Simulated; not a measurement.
# La2P2, a composed functional: a self-consistent calculation at fixed positions

Program: an electronic-structure code (development build), plane waves with its own PAW datasets. The cell is a known structure type with other elements put in, then strained and with its atoms displaced. It was generated, and needn't be a real material.

## Input

Lengths are in Å, energies in eV and positions fractional. Keys for the starting density, mixing and convergence are left out.

```yaml
crystal:
  lattice:
    - [3.94239, 0.069878, -0.025052]
    - [-1.910679, 3.344061, -0.003105]
    - [-2.007193, 1.050925, 8.607263]
  atoms:
    - { symbol: La, position: [0.213825, 0.765046, 0.648214] }
    - { symbol: La, position: [0.779624, 0.229279, 0.33188] }
    - { symbol: P, position: [0.399739, 0.696307, 0.164665] }
    - { symbol: P, position: [0.641884, 0.363354, 0.85202] }
kpoints:
  mp_grid: { grid: [3, 4, 1], shift: [0, 0, 0] }
magnetization:
  spin_polarized: false
scf:
  occupations: { method: gaussian, width: 0.1771 }
hamiltonian:
  pseudopotentials: { kind: paw }
  xc: { exchange: pbesol, correlation: pbesol, exx: { coeff: 0.207 } }
basis:
  ecutwfc: 420
```

## Result

The hybrid ran on the mesh above. Its free energy and density were then corrected to a 5×5×2 mesh, by adding the change that a PBEsol run showed between the two meshes.

- Free energy: -13857.4065 eV per cell, -3464.3516 eV per atom (its zero depends on the PAW datasets)
- Valence electrons: 32
- k-points at the start of the run: 7
- Spin: not polarised

Electrons near each atom are the smooth valence density's integral over a sphere (radii in Å: La 1.40, P 1.39). The spheres may overlap, only waves up to 11 Å⁻¹ are summed, and the values aren't ionic charges.

| Atom | Electrons |
|---|---|
| La 1 | 8.30 |
| La 2 | 8.47 |
| P 3 | 4.51 |
| P 4 | 4.23 |

Long-wave Fourier components of the smooth valence density, as its integral over the cell times exp(-iG·r), in electrons:

| h k l | d, Å | Re | Im |
|---|---|---|---|
| 0 0 1 | 8.599 | -5.27 | -0.92 |
| 0 0 2 | 4.300 | -7.82 | -0.34 |
| 1 0 0 | 3.420 | -1.40 | 0.50 |
| 1 0 -1 | 3.353 | -7.90 | 0.26 |
| 0 1 0 | 3.353 | -1.21 | 0.48 |
| 1 -1 -1 | 3.327 | -1.70 | -0.62 |
| 0 1 1 | 3.260 | -6.01 | -1.12 |
| 1 -1 0 | 3.239 | -9.41 | -0.03 |
| 1 0 1 | 3.027 | 2.40 | 1.12 |
| 0 1 -1 | 3.003 | 2.77 | 0.23 |
| 1 -1 -2 | 2.982 | 2.74 | -1.09 |
| 1 0 -2 | 2.893 | 9.11 | -0.77 |
| 0 0 3 | 2.866 | 4.04 | 1.85 |
| 0 1 2 | 2.814 | 8.90 | -0.07 |

This state isn't known to be the ground state.
